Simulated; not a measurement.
# Hg4Ti4, PBE: a self-consistent calculation at fixed positions

Program: an electronic-structure code (development build), plane waves with its own PAW datasets. The cell is strained, with displaced atoms. It was generated, and needn't be a real material.

## Input

Lengths are in Å, energies in eV and positions fractional. Keys for the starting density, mixing and convergence are left out.

```yaml
crystal:
  lattice:
    - [6.096755, -0.005097, -0.160739]
    - [-0.005097, 5.971335, 0.010257]
    - [-0.107934, 0.006887, 4.089193]
  atoms:
    - { symbol: Hg, position: [0.014753, 0.996351, 0.007161] }
    - { symbol: Hg, position: [0.011085, 0.509241, 0.008957] }
    - { symbol: Hg, position: [0.490617, 0.001134, 0.99045] }
    - { symbol: Hg, position: [0.518303, 0.510234, 0.991333] }
    - { symbol: Ti, position: [0.257158, 0.244243, 0.48993] }
    - { symbol: Ti, position: [0.235193, 0.755655, 0.462401] }
    - { symbol: Ti, position: [0.753474, 0.245251, 0.502181] }
    - { symbol: Ti, position: [0.752232, 0.724272, 0.491644] }
kpoints:
  mp_grid: { grid: [3, 3, 5], shift: [0.5, 0.5, 0.0] }
magnetization:
  spin_polarized: false
scf:
  occupations: { method: fermi_dirac }
  lower_state_search: "off"
hamiltonian:
  pseudopotentials: { kind: paw }
  xc: pbe
basis:
  ecutwfc: 420
```

## Result

- Free energy: -65252.4112 eV per cell, -8156.5514 eV per atom (its zero depends on the PAW datasets)
- Energy extrapolated to zero smearing: -65252.2486 eV per cell
- Valence electrons: 128
- k-points at the start of the run: 23
- Spin: not polarised

Electrons near each atom are the smooth valence density's integral over a sphere (radii in Å: Hg 1.40, Ti 1.40). The spheres may overlap, only waves up to 11 Å⁻¹ are summed, and the values aren't ionic charges.

| Atom | Electrons |
|---|---|
| Hg 1 | 18.83 |
| Hg 2 | 18.83 |
| Hg 3 | 18.79 |
| Hg 4 | 18.80 |
| Ti 5 | 10.76 |
| Ti 6 | 10.84 |
| Ti 7 | 10.73 |
| Ti 8 | 10.79 |

Long-wave Fourier components of the smooth valence density, as its integral over the cell times exp(-iG·r), in electrons:

| h k l | d, Å | Re | Im |
|---|---|---|---|
| 1 0 0 | 6.090 | 0.90 | -1.82 |
| 0 1 0 | 5.971 | -0.56 | 2.30 |
| 1 -1 0 | 4.267 | -0.17 | -6.51 |
| 1 1 0 | 4.261 | -0.05 | -3.37 |
| 0 0 1 | 4.085 | 25.5 | -2.83 |
| 1 0 -1 | 3.478 | 1.62 | 1.42 |
| 0 1 1 | 3.377 | 2.46 | 2.41 |
| 0 1 -1 | 3.366 | -1.37 | 1.97 |
| 1 0 1 | 3.313 | -2.81 | -4.75 |
| 2 0 0 | 3.045 | 20.8 | -5.70 |
| 1 -1 -1 | 3.010 | 0.14 | -1.13 |
| 1 1 -1 | 3.001 | -0.25 | -0.87 |
| 0 2 0 | 2.986 | 21.3 | -5.41 |
| 1 1 1 | 2.899 | 0.26 | -2.23 |

This state isn't known to be the ground state.
